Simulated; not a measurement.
# S4Nb2Na2, r2SCAN: a self-consistent calculation at fixed positions

Program: an electronic-structure code (development build), plane waves with its own PAW datasets. The cell matches entry 1538424 of the Crystallography Open Database, at 1.037 times its volume per atom.

## Input

Lengths are in Å, energies in eV and positions fractional. Keys for the starting density, mixing and convergence are left out.

```yaml
crystal:
  lattice:
    - [1.703609, 2.950736, 0.0]
    - [-1.703609, 2.950736, 0.0]
    - [0.0, 0.0, 14.697804]
  atoms:
    - { symbol: S, position: [0.3333, 0.3334, 0.142] }
    - { symbol: S, position: [0.6666, 0.6667, 0.642] }
    - { symbol: S, position: [0.3333, 0.3334, 0.358] }
    - { symbol: S, position: [0.6667, 0.6667, 0.858] }
    - { symbol: Nb, position: [0.0, 0.0, 0.25] }
    - { symbol: Nb, position: [0.0, 0.0, 0.75] }
    - { symbol: Na, position: [0.0, 0.0, 0.0] }
    - { symbol: Na, position: [0.0, 0.0, 0.5] }
kpoints:
  mp_grid: { grid: [6, 6, 2], shift: [0.0, 0.0, 0.0] }
magnetization:
  spin_polarized: false
scf:
  occupations: { method: fermi_dirac }
  lower_state_search: "off"
hamiltonian:
  pseudopotentials: { kind: paw }
  xc: r2scan
basis:
  ecutwfc: 500
```

## Result

- Free energy: -15739.1165 eV per cell, -1967.3896 eV per atom (its zero depends on the PAW datasets)
- Energy extrapolated to zero smearing: -15739.1152 eV per cell
- Valence electrons: 68
- k-points at the start of the run: 26
- Spin: not polarised

Electrons near each atom are the smooth valence density's integral over a sphere (radii in Å: S 1.32, Nb 1.40, Na 1.40). The spheres may overlap, only waves up to 11 Å⁻¹ are summed, and the values aren't ionic charges.

| Atom | Electrons |
|---|---|
| S 1 | 5.51 |
| S 2 | 5.51 |
| S 3 | 5.51 |
| S 4 | 5.51 |
| Nb 5 | 11.34 |
| Nb 6 | 11.34 |
| Na 7 | 8.30 |
| Na 8 | 8.30 |

Long-wave Fourier components of the smooth valence density, as its integral over the cell times exp(-iG·r), in electrons:

| h k l | d, Å | Re | Im |
|---|---|---|---|
| 0 0 2 | 7.349 | -10.7 | 0.00 |
| 0 0 4 | 3.675 | 17.7 | 0.00 |
| 0 1 0 | 2.951 | 21.3 | 0.00 |
| 1 0 0 | 2.951 | 21.3 | 0.00 |
| 1 1 0 | 2.951 | 21.3 | 0.00 |
| 0 1 1 | 2.893 | -6.65 | 0.00 |
| 0 1 -1 | 2.893 | 6.65 | 0.00 |
| 1 0 1 | 2.893 | -6.65 | 0.00 |
| 1 0 -1 | 2.893 | 6.65 | 0.00 |
| 1 1 1 | 2.893 | 6.65 | 0.00 |
| 1 1 -1 | 2.893 | -6.65 | 0.00 |
| 0 1 2 | 2.738 | 1.70 | 0.00 |
| 0 1 -2 | 2.738 | 1.70 | 0.00 |
| 1 0 2 | 2.738 | 1.70 | 0.00 |

This state isn't known to be the ground state.
